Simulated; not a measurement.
# Au3Y3In3, a composed functional: a self-consistent calculation at fixed positions

Program: an electronic-structure code (development build), plane waves with its own PAW datasets. The cell is strained, with displaced atoms. It was generated, and needn't be a real material.

## Input

Lengths are in Å, energies in eV and positions fractional. Keys for the starting density, mixing and convergence are left out.

```yaml
crystal:
  lattice:
    - [3.751066, 6.550269, -0.107889]
    - [-3.874047, 6.621272, -0.093414]
    - [-0.007353, -0.059041, 3.943928]
  atoms:
    - { symbol: Au, position: [0.354862, 0.316379, 0.981452] }
    - { symbol: Au, position: [0.676804, 0.665742, 0.055796] }
    - { symbol: "Y", position: [0.540697, 0.431515, 0.50268] }
    - { symbol: "Y", position: [0.405138, 0.007453, 0.478319] }
    - { symbol: "Y", position: [0.004816, 0.609627, 0.498772] }
    - { symbol: Au, position: [0.994749, 0.031364, 0.484822] }
    - { symbol: In, position: [0.188544, 0.778262, 0.954174] }
    - { symbol: In, position: [0.734912, 0.01165, 0.970671] }
    - { symbol: In, position: [0.030396, 0.256574, 0.037128] }
kpoints:
  mp_grid: { grid: [3, 3, 5], shift: [0.5, 0.0, 0.5] }
magnetization:
  spin_polarized: false
scf:
  occupations: { method: gaussian, width: 0.2151 }
  lower_state_search: "off"
hamiltonian:
  pseudopotentials: { kind: paw }
  xc: { exchange: r2scan, correlation: pbe }
basis:
  ecutwfc: 500
```

## Result

- Free energy: -67902.9210 eV per cell, -7544.7690 eV per atom (its zero depends on the PAW datasets)
- Energy extrapolated to zero smearing: -67902.8721 eV per cell
- Valence electrons: 129
- k-points at the start of the run: 23
- Spin: not polarised

Electrons near each atom are the smooth valence density's integral over a sphere (radii in Å: Au 1.40, Y 1.40, In 1.40). The spheres may overlap, only waves up to 11 Å⁻¹ are summed, and the values aren't ionic charges.

| Atom | Electrons |
|---|---|
| Au 1 | 18.14 |
| Au 2 | 17.94 |
| Y 3 | 8.83 |
| Y 4 | 8.87 |
| Y 5 | 8.88 |
| Au 6 | 18.15 |
| In 7 | 11.70 |
| In 8 | 11.64 |
| In 9 | 11.65 |

Long-wave Fourier components of the smooth valence density, as its integral over the cell times exp(-iG·r), in electrons:

| h k l | d, Å | Re | Im |
|---|---|---|---|
| 0 1 0 | 6.652 | 7.90 | -3.63 |
| 1 1 0 | 6.583 | 1.95 | 3.45 |
| 1 0 0 | 6.545 | 6.18 | -2.09 |
| 0 0 1 | 3.942 | 20.0 | -3.32 |
| 1 2 0 | 3.835 | 22.3 | 2.53 |
| 1 -1 0 | 3.812 | 27.9 | -0.30 |
| 2 1 0 | 3.773 | 25.1 | -11.6 |
| 1 1 -1 | 3.428 | -6.45 | -0.80 |
| 0 1 -1 | 3.409 | -11.5 | -2.15 |
| 1 0 -1 | 3.405 | -16.4 | 2.34 |
| 0 1 1 | 3.374 | -9.79 | 1.09 |
| 1 0 1 | 3.350 | -6.18 | 0.72 |
| 1 1 1 | 3.338 | -25.4 | 7.34 |
| 0 2 0 | 3.326 | -0.27 | -6.09 |

This state isn't known to be the ground state.
